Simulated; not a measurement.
# Sr2P2Ag2, PBE: a self-consistent calculation at fixed positions

Program: an electronic-structure code (development build), plane waves with its own PAW datasets. The cell is a known structure type with other elements put in, then strained and with its atoms displaced. It was generated, and needn't be a real material.

## Input

Lengths are in Å, energies in eV and positions fractional. Keys for the starting density, mixing and convergence are left out.

```yaml
crystal:
  lattice:
    - [2.153544, 3.844597, 0.038255]
    - [-2.134411, 3.83355, 0.008012]
    - [0.059383, 0.05245, 8.470919]
  atoms:
    - { symbol: Sr, position: [0.009969, 0.96403, 0.010261] }
    - { symbol: Sr, position: [0.058883, 0.963469, 0.49386] }
    - { symbol: P, position: [0.344083, 0.307569, 0.248615] }
    - { symbol: P, position: [0.610157, 0.720827, 0.755407] }
    - { symbol: Ag, position: [0.390293, 0.32659, 0.738757] }
    - { symbol: Ag, position: [0.700996, 0.638163, 0.255791] }
kpoints:
  mp_grid: { grid: [5, 5, 2], shift: [0.0, 0.0, 0.0] }
magnetization:
  spin_polarized: false
scf:
  occupations: { method: fermi_dirac }
  lower_state_search: "off"
hamiltonian:
  pseudopotentials: { kind: paw }
  xc: pbe
basis:
  ecutwfc: 420
```

## Result

- Free energy: -23785.0179 eV per cell, -3964.1697 eV per atom (its zero depends on the PAW datasets)
- Energy extrapolated to zero smearing: -23785.0104 eV per cell
- Valence electrons: 68
- k-points at the start of the run: 26
- Spin: not polarised

Electrons near each atom are the smooth valence density's integral over a sphere (radii in Å: Sr 1.40, P 1.39, Ag 1.40). The spheres may overlap, only waves up to 11 Å⁻¹ are summed, and the values aren't ionic charges.

| Atom | Electrons |
|---|---|
| Sr 1 | 8.04 |
| Sr 2 | 8.06 |
| P 3 | 4.60 |
| P 4 | 4.65 |
| Ag 5 | 18.30 |
| Ag 6 | 18.26 |

Long-wave Fourier components of the smooth valence density, as the integral over the cell of the density times exp(-iG·r), in electrons:

| h k l | d, Å | Re | Im |
|---|---|---|---|
| 0 0 1 | 8.470 | -1.74 | -0.92 |
| 0 0 2 | 4.235 | -23.9 | -1.22 |
| 1 1 0 | 3.839 | -2.07 | 1.88 |
| 1 0 0 | 3.751 | -7.93 | 1.57 |
| 0 1 0 | 3.736 | -6.15 | 0.99 |
| 1 1 1 | 3.513 | -20.8 | 5.28 |
| 1 1 -1 | 3.481 | 21.5 | -3.13 |
| 1 0 1 | 3.453 | 19.5 | -5.70 |
| 0 1 -1 | 3.426 | -17.5 | -1.89 |
| 0 1 1 | 3.410 | 18.9 | 2.93 |
| 1 0 -1 | 3.407 | -17.1 | 9.18 |
| 1 1 2 | 2.862 | 21.9 | -1.70 |
| 1 0 2 | 2.834 | 21.3 | -4.64 |
| 1 1 -2 | 2.827 | 16.2 | -0.92 |

This state isn't known to be the ground state.
